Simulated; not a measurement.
# Sc4Pt6Si4, a composed functional: a self-consistent calculation at fixed positions

Program: an electronic-structure code (development build), plane waves with its own PAW datasets. The cell is a slab in vacuum. It was generated, and needn't be a real material.

## Input

Lengths are in Å, energies in eV and positions fractional. Keys for the starting density, mixing and convergence are left out.

```yaml
crystal:
  lattice:
    - [8.561968, 0.0, 0.0]
    - [-8.1e-05, 3.98142, 0.0]
    - [0.0, 0.0, 22.82870381]
  atoms:
    - { symbol: Sc, position: [0.16722, 0.994842, 0.56592542] }
    - { symbol: Sc, position: [0.833576, 0.004512, 0.62766173] }
    - { symbol: Sc, position: [0.332906, 0.000556, 0.42884896] }
    - { symbol: Sc, position: [0.669141, 0.990678, 0.48814958] }
    - { symbol: Pt, position: [0.403378, 0.509772, 0.51011779] }
    - { symbol: Pt, position: [0.579733, 0.488851, 0.40479929] }
    - { symbol: Pt, position: [0.080293, 0.496241, 0.37233827] }
    - { symbol: Pt, position: [0.918627, 0.516751, 0.54818637] }
    - { symbol: Pt, position: [0.99518, 0.016272, 0.46018724] }
    - { symbol: Pt, position: [0.503971, 0.013075, 0.59495045] }
    - { symbol: Si, position: [0.145401, 0.514659, 0.47896664] }
    - { symbol: Si, position: [0.847317, 0.510872, 0.43904299] }
    - { symbol: Si, position: [0.344369, 0.50956, 0.61690557] }
    - { symbol: Si, position: [0.645086, 0.486792, 0.57797683] }
kpoints:
  mp_grid: { grid: [2, 5, 1], shift: [0.0, 0.5, 0.0] }
magnetization:
  spin_polarized: false
scf:
  occupations: { method: fermi_dirac }
  lower_state_search: "off"
hamiltonian:
  pseudopotentials: { kind: paw }
  xc: { exchange: r2scan, correlation: pbesol }
efield:
  axis: 3
  dipole_correction: true
basis:
  ecutwfc: 500
```

## Result

- Free energy: -86449.7337 eV per cell, -6174.9810 eV per atom (its zero depends on the PAW datasets)
- Energy extrapolated to zero smearing: -86449.6174 eV per cell
- Valence electrons: 168
- k-points at the start of the run: 6
- Spin: not polarised

Electrons near each atom are the smooth valence density's integral over a sphere (radii in Å: Sc 1.40, Pt 1.40, Si 1.40). The spheres may overlap, only waves up to 11 Å⁻¹ are summed, and the values aren't ionic charges.

| Atom | Electrons |
|---|---|
| Sc 1 | 9.54 |
| Sc 2 | 9.45 |
| Sc 3 | 9.46 |
| Sc 4 | 9.59 |
| Pt 5 | 17.30 |
| Pt 6 | 16.99 |
| Pt 7 | 16.89 |
| Pt 8 | 17.22 |
| Pt 9 | 17.41 |
| Pt 10 | 17.37 |
| Si 11 | 4.16 |
| Si 12 | 3.89 |
| Si 13 | 3.49 |
| Si 14 | 3.99 |

Long-wave Fourier components of the smooth valence density, as its integral over the cell times exp(-iG·r), in electrons:

| h k l | d, Å | Re | Im |
|---|---|---|---|
| 0 0 1 | 22.829 | -146 | -1.69 |
| 0 0 2 | 11.414 | 91.1 | 1.90 |
| 1 0 0 | 8.562 | 0.84 | -0.63 |
| 1 0 1 | 8.017 | -7.45 | -6.93 |
| 1 0 -1 | 8.017 | 7.61 | 8.35 |
| 0 0 3 | 7.610 | -29.5 | -0.20 |
| 1 0 2 | 6.849 | 8.24 | 8.89 |
| 1 0 -2 | 6.849 | -11.2 | -11.0 |
| 0 0 4 | 5.707 | -13.8 | -2.46 |
| 1 0 3 | 5.688 | -4.45 | -3.91 |
| 1 0 -3 | 5.688 | 5.75 | 7.30 |
| 1 0 4 | 4.749 | 0.44 | -4.19 |
| 1 0 -4 | 4.749 | 6.39 | -0.25 |
| 0 0 5 | 4.566 | 28.5 | 4.27 |

This state isn't known to be the ground state.
